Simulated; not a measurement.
# TmNi2P2, a composed functional: a self-consistent calculation at fixed positions

Program: an electronic-structure code (development build), plane waves with its own PAW datasets. The cell is a known structure type with other elements put in, then strained and with its atoms displaced. It was generated, and needn't be a real material.

## Input

Lengths are in Å, energies in eV and positions fractional. Keys for the starting density, mixing and convergence are left out.

```yaml
crystal:
  lattice:
    - [0.065027, 3.805276, -0.012397]
    - [3.793314, 0.065027, -0.135608]
    - [2.093694, 1.950192, -4.527229]
  atoms:
    - { symbol: Tm, position: [0.025597, 9.7e-05, 0.981234] }
    - { symbol: Ni, position: [0.753577, 0.225241, 0.523447] }
    - { symbol: Ni, position: [0.306935, 0.718625, 0.499372] }
    - { symbol: P, position: [0.382518, 0.406997, 0.195818] }
    - { symbol: P, position: [0.651289, 0.638045, 0.745932] }
kpoints:
  mp_grid: { grid: [5, 5, 4], shift: [0.5, 0.0, 0.0] }
magnetization:
  spin_polarized: false
scf:
  occupations: { method: fermi_dirac }
  lower_state_search: "off"
hamiltonian:
  pseudopotentials: { kind: paw }
  xc: { exchange: slater, correlation: pbe }
basis:
  ecutwfc: 420
```

## Result

- Free energy: -25515.1360 eV per cell, -5103.0272 eV per atom (its zero depends on the PAW datasets)
- Energy extrapolated to zero smearing: -25514.9565 eV per cell
- Valence electrons: 69
- k-points at the start of the run: 51
- Spin: not polarised

Electrons near each atom are the smooth valence density's integral over a sphere (radii in Å: Tm 1.40, Ni 1.38, P 1.39). The spheres may overlap, only waves up to 11 Å⁻¹ are summed, and the values aren't ionic charges.

| Atom | Electrons |
|---|---|
| Tm 1 | 21.20 |
| Ni 2 | 18.44 |
| Ni 3 | 18.31 |
| P 4 | 5.21 |
| P 5 | 5.80 |

Long-wave Fourier components of the smooth valence density, as its integral over the cell times exp(-iG·r), in electrons:

| h k l | d, Å | Re | Im |
|---|---|---|---|
| 0 0 1 | 4.444 | -11.5 | 4.69 |
| 0 1 1 | 3.576 | 16.3 | 2.19 |
| 1 0 1 | 3.503 | 15.8 | -1.75 |
| 1 0 0 | 3.491 | 9.03 | -1.50 |
| 0 1 0 | 3.394 | 13.0 | 0.37 |
| 1 1 1 | 2.729 | -8.20 | 1.38 |
| 1 -1 0 | 2.638 | -6.53 | 6.80 |
| 0 1 2 | 2.420 | 10.0 | 3.24 |
| 1 1 2 | 2.386 | 37.6 | -2.67 |
| 1 0 2 | 2.343 | 13.4 | 1.28 |
| 1 0 -1 | 2.332 | 19.3 | -4.58 |
| 1 -1 -1 | 2.317 | 34.3 | -10.2 |
| 1 1 0 | 2.270 | 35.5 | -2.38 |
| 0 1 -1 | 2.255 | 12.1 | -2.07 |

This state isn't known to be the ground state.
